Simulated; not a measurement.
# Ba3Cd2As4, PBE: a self-consistent calculation at fixed positions

Program: an electronic-structure code (development build), plane waves with its own PAW datasets. The cell matches entry 1562726 of the Crystallography Open Database, at 0.998 times its volume per atom.

## Input

Lengths are in Å, energies in eV and positions fractional. Keys for the starting density, mixing and convergence are left out.

```yaml
crystal:
  lattice:
    - [0.0, 4.603775, 0.0]
    - [8.537408, -2.301888, 0.0]
    - [2.770628, 0.0, -6.751451]
  atoms:
    - { symbol: Ba, position: [0.14204, 0.28408, 0.42266] }
    - { symbol: Ba, position: [0.85796, 0.71592, 0.57734] }
    - { symbol: Ba, position: [0.0, 0.0, 0.0] }
    - { symbol: Cd, position: [0.33048, 0.66096, 0.97133] }
    - { symbol: Cd, position: [0.66952, 0.33904, 0.02867] }
    - { symbol: As, position: [0.20742, 0.41484, 0.80824] }
    - { symbol: As, position: [0.79258, 0.58516, 0.19176] }
    - { symbol: As, position: [0.49436, 0.98872, 0.67463] }
    - { symbol: As, position: [0.50564, 0.01128, 0.32537] }
kpoints:
  mp_grid: { grid: [4, 3, 3], shift: [0.5, 0.0, 0.0] }
magnetization:
  spin_polarized: false
scf:
  occupations: { method: fermi_dirac }
  lower_state_search: "off"
hamiltonian:
  pseudopotentials: { kind: paw }
  xc: pbe
basis:
  ecutwfc: 420
```

## Result

- Free energy: -53789.8909 eV per cell, -5976.6545 eV per atom (its zero depends on the PAW datasets)
- Energy extrapolated to zero smearing: -53789.8762 eV per cell
- Valence electrons: 130
- k-points at the start of the run: 18
- Spin: not polarised

Electrons near each atom are the smooth valence density's integral over a sphere (radii in Å: Ba 1.40, Cd 1.40, As 1.40). The spheres may overlap, only waves up to 11 Å⁻¹ are summed, and the values aren't ionic charges.

| Atom | Electrons |
|---|---|
| Ba 1 | 7.37 |
| Ba 2 | 7.37 |
| Ba 3 | 7.40 |
| Cd 4 | 18.77 |
| Cd 5 | 18.77 |
| As 6 | 14.06 |
| As 7 | 14.06 |
| As 8 | 14.07 |
| As 9 | 14.07 |

Long-wave Fourier components of the smooth valence density, as its integral over the cell times exp(-iG·r), in electrons:

| h k l | d, Å | Re | Im |
|---|---|---|---|
| 0 1 0 | 7.898 | -11.3 | 0.00 |
| 0 0 1 | 6.752 | 27.3 | 0.00 |
| 0 1 1 | 6.492 | -30.5 | 0.00 |
| 1 -1 0 | 4.420 | -20.8 | 0.00 |
| 1 0 0 | 4.420 | -20.8 | 0.00 |
| 0 1 -1 | 4.377 | -28.0 | 0.00 |
| 0 2 1 | 4.167 | -21.9 | 0.00 |
| 0 2 0 | 3.949 | 16.7 | 0.00 |
| 1 0 1 | 3.892 | 20.6 | 0.00 |
| 1 -1 -1 | 3.892 | 20.6 | 0.00 |
| 0 1 2 | 3.644 | -2.84 | 0.00 |
| 1 0 -1 | 3.530 | -24.6 | 0.00 |
| 1 -1 1 | 3.530 | -24.6 | 0.00 |
| 1 -2 0 | 3.466 | -11.7 | 0.00 |

This state isn't known to be the ground state.
